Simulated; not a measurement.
# Ru4Ge4Lu4, a composed functional: a self-consistent calculation at fixed positions

Program: an electronic-structure code (development build), plane waves with its own PAW datasets. The cell matches entry 1521568 of the Crystallography Open Database, at 1.042 times its volume per atom.

## Input

Lengths are in Å, energies in eV and positions fractional. Keys for the starting density, mixing and convergence are left out.

```yaml
crystal:
  lattice:
    - [6.966075, 0.0, 0.0]
    - [0.0, 4.317932, 0.0]
    - [0.0, 0.0, 7.406081]
  atoms:
    - { symbol: Ru, position: [0.158, 0.25, 0.562] }
    - { symbol: Ru, position: [0.342, 0.75, 0.062] }
    - { symbol: Ru, position: [0.658, 0.25, 0.938] }
    - { symbol: Ru, position: [0.842, 0.75, 0.438] }
    - { symbol: Ge, position: [0.794, 0.25, 0.612] }
    - { symbol: Ge, position: [0.706, 0.75, 0.112] }
    - { symbol: Ge, position: [0.294, 0.25, 0.888] }
    - { symbol: Ge, position: [0.206, 0.75, 0.388] }
    - { symbol: Lu, position: [0.495, 0.25, 0.309] }
    - { symbol: Lu, position: [0.005, 0.75, 0.809] }
    - { symbol: Lu, position: [0.995, 0.25, 0.191] }
    - { symbol: Lu, position: [0.505, 0.75, 0.691] }
kpoints:
  mp_grid: { grid: [3, 4, 3], shift: [0.0, 0.5, 0.0] }
magnetization:
  spin_polarized: false
scf:
  occupations: { method: fermi_dirac }
  lower_state_search: "off"
hamiltonian:
  pseudopotentials: { kind: paw }
  xc: { exchange: r2scan, correlation: pbesol }
basis:
  ecutwfc: 500
```

## Result

- Free energy: -99856.8194 eV per cell, -8321.4016 eV per atom (its zero depends on the PAW datasets)
- Energy extrapolated to zero smearing: -99856.6621 eV per cell
- Valence electrons: 220
- k-points at the start of the run: 8
- Spin: not polarised

Electrons near each atom are the smooth valence density's integral over a sphere (radii in Å: Ru 1.40, Ge 1.40, Lu 1.40). The spheres may overlap, only waves up to 11 Å⁻¹ are summed, and the values aren't ionic charges.

| Atom | Electrons |
|---|---|
| Ru 1 | 15.30 |
| Ru 2 | 15.30 |
| Ru 3 | 15.30 |
| Ru 4 | 15.30 |
| Ge 5 | 13.31 |
| Ge 6 | 13.31 |
| Ge 7 | 13.31 |
| Ge 8 | 13.31 |
| Lu 9 | 22.89 |
| Lu 10 | 22.89 |
| Lu 11 | 22.89 |
| Lu 12 | 22.89 |

Long-wave Fourier components of the smooth valence density, as its integral over the cell times exp(-iG·r), in electrons:

| h k l | d, Å | Re | Im |
|---|---|---|---|
| 1 0 1 | 5.074 | -6.01 | 0.00 |
| 1 0 -1 | 5.074 | -6.01 | 0.00 |
| 0 1 1 | 3.730 | -26.0 | 0.00 |
| 0 1 -1 | 3.730 | 26.0 | 0.00 |
| 0 0 2 | 3.703 | -16.9 | 0.00 |
| 2 0 0 | 3.483 | 20.6 | 0.00 |
| 1 1 1 | 3.288 | 3.54 | 0.00 |
| 1 1 -1 | 3.288 | 3.54 | 0.00 |
| 1 -1 1 | 3.288 | -3.54 | 0.00 |
| 1 -1 -1 | 3.288 | -3.54 | 0.00 |
| 1 0 2 | 3.270 | 15.6 | 0.00 |
| 1 0 -2 | 3.270 | -15.6 | 0.00 |
| 2 0 1 | 3.152 | 4.64 | 0.00 |
| 2 0 -1 | 3.152 | -4.64 | 0.00 |

This state isn't known to be the ground state.
